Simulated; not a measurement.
# C2PbN2S2, r2SCAN: a self-consistent calculation at fixed positions

Program: an electronic-structure code (development build), plane waves with its own PAW datasets. The cell is a known structure type with other elements put in, at an estimated volume. It was generated, and needn't be a real material.

## Input

Lengths are in Å, energies in eV and positions fractional. Keys for the starting density, mixing and convergence are left out.

```yaml
crystal:
  lattice:
    - [0.0, 4.092421, 0.0]
    - [5.506847, -2.04621, 0.0]
    - [0.599557, 0.0, -6.487631]
  atoms:
    - { symbol: C, position: [0.2597, 0.5194, 0.7739] }
    - { symbol: C, position: [0.7403, 0.4806, 0.2261] }
    - { symbol: Pb, position: [0.0, 0.0, 0.0] }
    - { symbol: "N", position: [0.358, 0.716, 0.8362] }
    - { symbol: "N", position: [0.642, 0.284, 0.1638] }
    - { symbol: S, position: [0.1269, 0.2538, 0.6778] }
    - { symbol: S, position: [0.8731, 0.7462, 0.3222] }
kpoints:
  mp_grid: { grid: [5, 4, 3], shift: [0.5, 0.5, 0.5] }
magnetization:
  spin_polarized: false
scf:
  occupations: { method: fermi_dirac }
  lower_state_search: "off"
hamiltonian:
  pseudopotentials: { kind: paw }
  xc: r2scan
basis:
  ecutwfc: 500
```

## Result

- Free energy: -15002.5186 eV per cell, -2143.2169 eV per atom (its zero depends on the PAW datasets)
- Energy extrapolated to zero smearing: -15002.5185 eV per cell
- Valence electrons: 44
- k-points at the start of the run: 30
- Spin: not polarised

Electrons near each atom are the smooth valence density's integral over a sphere (radii in Å: C 1.06, Pb 1.40, N 1.02, S 1.32). The spheres may overlap, only waves up to 11 Å⁻¹ are summed, and the values aren't ionic charges.

| Atom | Electrons |
|---|---|
| C 1 | 4.76 |
| C 2 | 4.76 |
| Pb 3 | 12.02 |
| N 4 | 5.26 |
| N 5 | 5.26 |
| S 6 | 5.77 |
| S 7 | 5.77 |

Long-wave Fourier components of the smooth valence density, as the integral over the cell of the density times exp(-iG·r), in electrons:

| h k l | d, Å | Re | Im |
|---|---|---|---|
| 0 0 1 | 6.488 | 13.2 | 0.00 |
| 0 1 0 | 5.484 | 2.42 | 0.00 |
| 0 1 1 | 4.392 | 7.95 | 0.00 |
| 0 1 -1 | 4.010 | 8.46 | 0.00 |
| 1 0 0 | 3.834 | 8.70 | 0.00 |
| 1 -1 0 | 3.834 | 8.70 | 0.00 |
| 1 0 1 | 3.348 | 17.7 | 0.00 |
| 1 -1 -1 | 3.348 | 17.7 | 0.00 |
| 1 0 -1 | 3.255 | -9.33 | 0.00 |
| 1 -1 1 | 3.255 | -9.33 | 0.00 |
| 0 0 2 | 3.244 | -3.55 | 0.00 |
| 0 1 2 | 2.912 | 2.19 | 0.00 |
| 0 2 0 | 2.742 | 0.25 | 0.00 |
| 1 1 0 | 2.726 | 9.81 | 0.00 |

This state isn't known to be the ground state.
